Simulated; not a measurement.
# Ta2N6Ag2, PBE: a self-consistent calculation at fixed positions

Program: an electronic-structure code (development build), plane waves with its own PAW datasets. The cell is a known structure type with other elements put in, at an estimated volume. It was generated, and needn't be a real material.

## Input

Lengths are in Å, energies in eV and positions fractional. Keys for the starting density, mixing and convergence are left out.

```yaml
crystal:
  lattice:
    - [2.838383, 0.0, 0.0]
    - [1.419191, -5.911706, 0.0]
    - [0.0, 0.0, -6.515625]
  atoms:
    - { symbol: Ta, position: [0.2621, 0.4758, 0.75] }
    - { symbol: Ta, position: [0.7379, 0.5242, 0.25] }
    - { symbol: "N", position: [0.893, 0.214, 0.75] }
    - { symbol: "N", position: [0.107, 0.786, 0.25] }
    - { symbol: Ag, position: [0.0, 0.0, 0.5] }
    - { symbol: Ag, position: [0.0, 0.0, 0.0] }
    - { symbol: "N", position: [0.672, 0.656, 0.575] }
    - { symbol: "N", position: [0.328, 0.344, 0.075] }
    - { symbol: "N", position: [0.328, 0.344, 0.425] }
    - { symbol: "N", position: [0.672, 0.656, 0.925] }
kpoints:
  mp_grid: { grid: [6, 3, 3], shift: [0.0, 0.0, 0.5] }
magnetization:
  spin_polarized: false
scf:
  occupations: { method: fermi_dirac }
  lower_state_search: "off"
hamiltonian:
  pseudopotentials: { kind: paw }
  xc: pbe
basis:
  ecutwfc: 420
```

## Result

- Free energy: -37344.2494 eV per cell, -3734.4249 eV per atom (its zero depends on the PAW datasets)
- Energy extrapolated to zero smearing: -37344.1481 eV per cell
- Valence electrons: 94
- k-points at the start of the run: 20
- Spin: not polarised

Electrons near each atom are the smooth valence density's integral over a sphere (radii in Å: Ta 1.40, N 1.02, Ag 1.40). The spheres may overlap, only waves up to 11 Å⁻¹ are summed, and the values aren't ionic charges.

| Atom | Electrons |
|---|---|
| Ta 1 | 11.89 |
| Ta 2 | 11.89 |
| N 3 | 4.93 |
| N 4 | 4.93 |
| Ag 5 | 18.19 |
| Ag 6 | 18.19 |
| N 7 | 4.82 |
| N 8 | 4.82 |
| N 9 | 4.82 |
| N 10 | 4.82 |

Long-wave Fourier components of the smooth valence density, as its integral over the cell times exp(-iG·r), in electrons:

| h k l | d, Å | Re | Im |
|---|---|---|---|
| 0 1 0 | 5.912 | 4.68 | 0.00 |
| 0 1 1 | 4.378 | 4.63 | 0.00 |
| 0 1 -1 | 4.378 | -4.63 | 0.00 |
| 0 0 2 | 3.258 | 13.5 | 0.00 |
| 0 2 0 | 2.956 | 26.0 | 0.00 |
| 0 1 2 | 2.853 | 30.6 | 0.00 |
| 0 1 -2 | 2.853 | 30.6 | 0.00 |
| 1 0 0 | 2.760 | 21.6 | 0.00 |
| 1 1 0 | 2.760 | 21.6 | 0.00 |
| 0 2 1 | 2.692 | 4.44 | 0.00 |
| 0 2 -1 | 2.692 | -4.44 | 0.00 |
| 1 0 1 | 2.541 | 2.25 | 0.00 |
| 1 0 -1 | 2.541 | -2.25 | 0.00 |
| 1 1 1 | 2.541 | -2.25 | 0.00 |

This state isn't known to be the ground state.
